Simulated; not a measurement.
# I2O4Sr2Hg2, r2SCAN0: a self-consistent calculation at fixed positions

Program: an electronic-structure code (development build), plane waves with its own PAW datasets. The cell is a known structure type with other elements put in, at an estimated volume. It was generated, and needn't be a real material.

## Input

Lengths are in Å, energies in eV and positions fractional. Keys for the starting density, mixing and convergence are left out.

```yaml
crystal:
  lattice:
    - [5.71286, 0.0, 0.0]
    - [2.85643, -6.583462, 0.0]
    - [0.0, 0.0, -5.580553]
  atoms:
    - { symbol: I, position: [0.7445, 0.511, 0.75] }
    - { symbol: I, position: [0.2555, 0.489, 0.25] }
    - { symbol: O, position: [0.247, 0.0, 0.0] }
    - { symbol: O, position: [0.753, 0.0, 0.5] }
    - { symbol: O, position: [0.753, 0.0, 0.0] }
    - { symbol: O, position: [0.247, 0.0, 0.5] }
    - { symbol: Sr, position: [0.405, 0.19, 0.75] }
    - { symbol: Sr, position: [0.595, 0.81, 0.25] }
    - { symbol: Hg, position: [0.0739, 0.8522, 0.75] }
    - { symbol: Hg, position: [0.9261, 0.1478, 0.25] }
kpoints:
  mp_grid: { grid: [2, 2, 2], shift: [0, 0, 0] }
magnetization:
  spin_polarized: false
scf:
  occupations: { method: fermi_dirac }
hamiltonian:
  pseudopotentials: { kind: paw }
  xc: r2scan0
basis:
  ecutwfc: 500
```

## Result

The hybrid ran on the mesh above. Its free energy and density were then corrected to a 4×3×3 mesh, by adding the change that an r2SCAN run showed between the two meshes.

- Free energy: -52088.3225 eV per cell, -5208.8323 eV per atom (its zero depends on the PAW datasets)
- Valence electrons: 118
- k-points at the start of the run: 6
- Spin: not polarised

Electrons near each atom are the smooth valence density's integral over a sphere (radii in Å: I 1.40, O 0.95, Sr 1.40, Hg 1.40). The spheres may overlap, only waves up to 11 Å⁻¹ are summed, and the values aren't ionic charges.

| Atom | Electrons |
|---|---|
| I 1 | 15.16 |
| I 2 | 15.16 |
| O 3 | 5.61 |
| O 4 | 5.61 |
| O 5 | 5.61 |
| O 6 | 5.61 |
| Sr 7 | 8.18 |
| Sr 8 | 8.18 |
| Hg 9 | 18.50 |
| Hg 10 | 18.50 |

Long-wave Fourier components of the smooth valence density, as its integral over the cell times exp(-iG·r), in electrons:

| h k l | d, Å | Re | Im |
|---|---|---|---|
| 0 1 0 | 6.583 | 20.3 | 0.00 |
| 1 0 0 | 5.241 | 17.2 | 0.00 |
| 1 1 0 | 5.241 | 17.2 | 0.00 |
| 0 1 1 | 4.257 | -14.4 | 0.00 |
| 0 1 -1 | 4.257 | 14.4 | 0.00 |
| 1 0 1 | 3.820 | -4.51 | 0.00 |
| 1 0 -1 | 3.820 | 4.51 | 0.00 |
| 1 1 1 | 3.820 | 4.51 | 0.00 |
| 1 1 -1 | 3.820 | -4.51 | 0.00 |
| 1 2 0 | 3.480 | 9.95 | 0.00 |
| 1 -1 0 | 3.480 | 9.95 | 0.00 |
| 0 2 0 | 3.292 | 25.6 | 0.00 |
| 1 2 1 | 2.953 | -53.1 | 0.00 |
| 1 2 -1 | 2.953 | 53.1 | 0.00 |

This state isn't known to be the ground state.
